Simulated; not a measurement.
# UN, a composed functional: a self-consistent calculation at fixed positions

Program: an electronic-structure code (development build), plane waves with its own PAW datasets. The cell is a known structure type with other elements put in, at an estimated volume. It was generated, and needn't be a real material.

## Input

Lengths are in Å, energies in eV and positions fractional. Keys for the starting density, mixing and convergence are left out.

```yaml
crystal:
  lattice:
    - [0.0, 2.555862, 2.555862]
    - [2.555862, 0.0, 2.555862]
    - [2.555862, 2.555862, 0.0]
  atoms:
    - { symbol: U, position: [0.0, 0.0, 0.0], spin: 2.0 }
    - { symbol: "N", position: [0.5, 0.5, 0.5], spin: 0.0 }
kpoints:
  mp_grid: { grid: [6, 6, 6], shift: [0, 0, 0] }
magnetization:
  spin_polarized: true
scf:
  occupations: { method: fermi_dirac, width: 0.1394 }
hamiltonian:
  pseudopotentials: { kind: paw }
  xc: { exchange: pbe, correlation: pbe, exx: { coeff: 0.238 } }
basis:
  ecutwfc: 420
```

## Result

- Free energy: -14472.9802 eV per cell, -7236.4901 eV per atom (its zero depends on the PAW datasets)
- Energy extrapolated to zero smearing: -14472.9702 eV per cell
- Valence electrons: 19
- k-points at the start of the run: 16
- Spin: collinear
- Total spin moment of the cell: about 2.1 μB

Electrons near each atom are the smooth valence density's integral over a sphere (radii in Å: U 1.40, N 1.02). The spheres may overlap, only waves up to 11 Å⁻¹ are summed, and the values aren't ionic charges. The spin moments are the program's own, from other spheres that don't overlap.

| Atom | Electrons | Spin moment, μB |
|---|---|---|
| U 1 | 10.82 | 1.84 |
| N 2 | 4.82 | -0.08 |

Long-wave Fourier components of the smooth valence density, as the integral over the cell of the density times exp(-iG·r), in electrons:

| h k l | d, Å | Re | Im |
|---|---|---|---|
| 0 0 1 | 2.951 | 1.87 | 0.00 |
| 0 1 0 | 2.951 | 1.87 | 0.00 |
| 1 0 0 | 2.951 | 1.87 | 0.00 |
| 1 1 1 | 2.951 | 1.87 | 0.00 |
| 0 1 1 | 2.556 | 6.98 | 0.00 |
| 1 0 1 | 2.556 | 6.95 | 0.00 |
| 1 1 0 | 2.556 | 6.98 | 0.00 |
| 0 1 -1 | 1.807 | 2.89 | 0.00 |
| 1 0 -1 | 1.807 | 3.01 | 0.00 |
| 1 1 2 | 1.807 | 2.89 | 0.00 |
| 1 -1 0 | 1.807 | 2.89 | 0.00 |
| 1 2 1 | 1.807 | 3.01 | 0.00 |
| 2 1 1 | 1.807 | 2.89 | 0.00 |
| 0 1 2 | 1.541 | -0.61 | 0.00 |

This state isn't known to be the ground state. An open f shell has many self-consistent states, and a run often ends in a higher one.
